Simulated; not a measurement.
# Ba2Hg2Ge2Se8, PBE: a self-consistent calculation at fixed positions

Program: an electronic-structure code (development build), plane waves with its own PAW datasets. The cell is a slab in vacuum. It was generated, and needn't be a real material.

## Input

Lengths are in Å, energies in eV and positions fractional. Keys for the starting density, mixing and convergence are left out.

```yaml
crystal:
  lattice:
    - [6.45534, 0.0, 0.0]
    - [0.210063, -11.297734, 0.0]
    - [0.0, 0.0, 13.235755]
  atoms:
    - { symbol: Ba, position: [0.698001, 0.002342, 0.253457] }
    - { symbol: Ba, position: [0.66041, 0.473294, 0.270183] }
    - { symbol: Hg, position: [0.170878, 0.737079, 0.387075] }
    - { symbol: Hg, position: [0.12283, 0.238235, 0.112057] }
    - { symbol: Ge, position: [0.109491, 0.728888, 0.133457] }
    - { symbol: Ge, position: [0.292276, 0.260868, 0.380155] }
    - { symbol: Se, position: [0.880801, 0.399177, 0.033387] }
    - { symbol: Se, position: [0.196219, 0.578081, 0.251971] }
    - { symbol: Se, position: [0.894355, 0.087271, 0.019783] }
    - { symbol: Se, position: [0.175909, 0.904455, 0.226733] }
    - { symbol: Se, position: [0.744218, 0.740811, 0.134089] }
    - { symbol: Se, position: [0.461918, 0.227505, 0.227922] }
    - { symbol: Se, position: [0.70842, 0.76073, 0.407593] }
    - { symbol: Se, position: [0.960697, 0.261246, 0.351072] }
kpoints:
  mp_grid: { grid: [3, 2, 1], shift: [0.0, 0.5, 0.0] }
magnetization:
  spin_polarized: false
scf:
  occupations: { method: fermi_dirac }
  lower_state_search: "off"
hamiltonian:
  pseudopotentials: { kind: paw }
  xc: pbe
basis:
  ecutwfc: 420
```

## Result

- Free energy: -91872.1894 eV per cell, -6562.2992 eV per atom (its zero depends on the PAW datasets)
- Energy extrapolated to zero smearing: -91872.0138 eV per cell
- Valence electrons: 216
- k-points at the start of the run: 3
- Spin: not polarised

Electrons near each atom are the smooth valence density's integral over a sphere (radii in Å: Ba 1.40, Hg 1.40, Ge 1.40, Se 1.40). The spheres may overlap, only waves up to 11 Å⁻¹ are summed, and the values aren't ionic charges.

| Atom | Electrons |
|---|---|
| Ba 1 | 7.34 |
| Ba 2 | 7.34 |
| Hg 3 | 18.46 |
| Hg 4 | 18.56 |
| Ge 5 | 12.93 |
| Ge 6 | 13.01 |
| Se 7 | 14.72 |
| Se 8 | 15.06 |
| Se 9 | 14.72 |
| Se 10 | 14.98 |
| Se 11 | 14.89 |
| Se 12 | 15.16 |
| Se 13 | 14.72 |
| Se 14 | 15.14 |

Long-wave Fourier components of the smooth valence density, as its integral over the cell times exp(-iG·r), in electrons:

| h k l | d, Å | Re | Im |
|---|---|---|---|
| 0 0 1 | 13.236 | 21.1 | -148 |
| 0 1 0 | 11.298 | -1.61 | -2.83 |
| 0 1 1 | 8.593 | 9.60 | -18.5 |
| 0 1 -1 | 8.593 | 0.28 | -23.7 |
| 0 0 2 | 6.618 | -25.3 | -2.23 |
| 1 0 0 | 6.454 | 50.6 | -13.7 |
| 1 0 1 | 5.801 | 2.89 | -5.25 |
| 1 0 -1 | 5.801 | 51.5 | 38.8 |
| 0 1 2 | 5.710 | -0.56 | -13.7 |
| 0 1 -2 | 5.710 | 2.98 | -3.41 |
| 1 1 0 | 5.650 | -4.22 | 1.96 |
| 0 2 0 | 5.649 | -76.8 | -4.01 |
| 1 -1 0 | 5.560 | 3.74 | 4.74 |
| 1 1 1 | 5.196 | 19.1 | -9.76 |

This state isn't known to be the ground state.
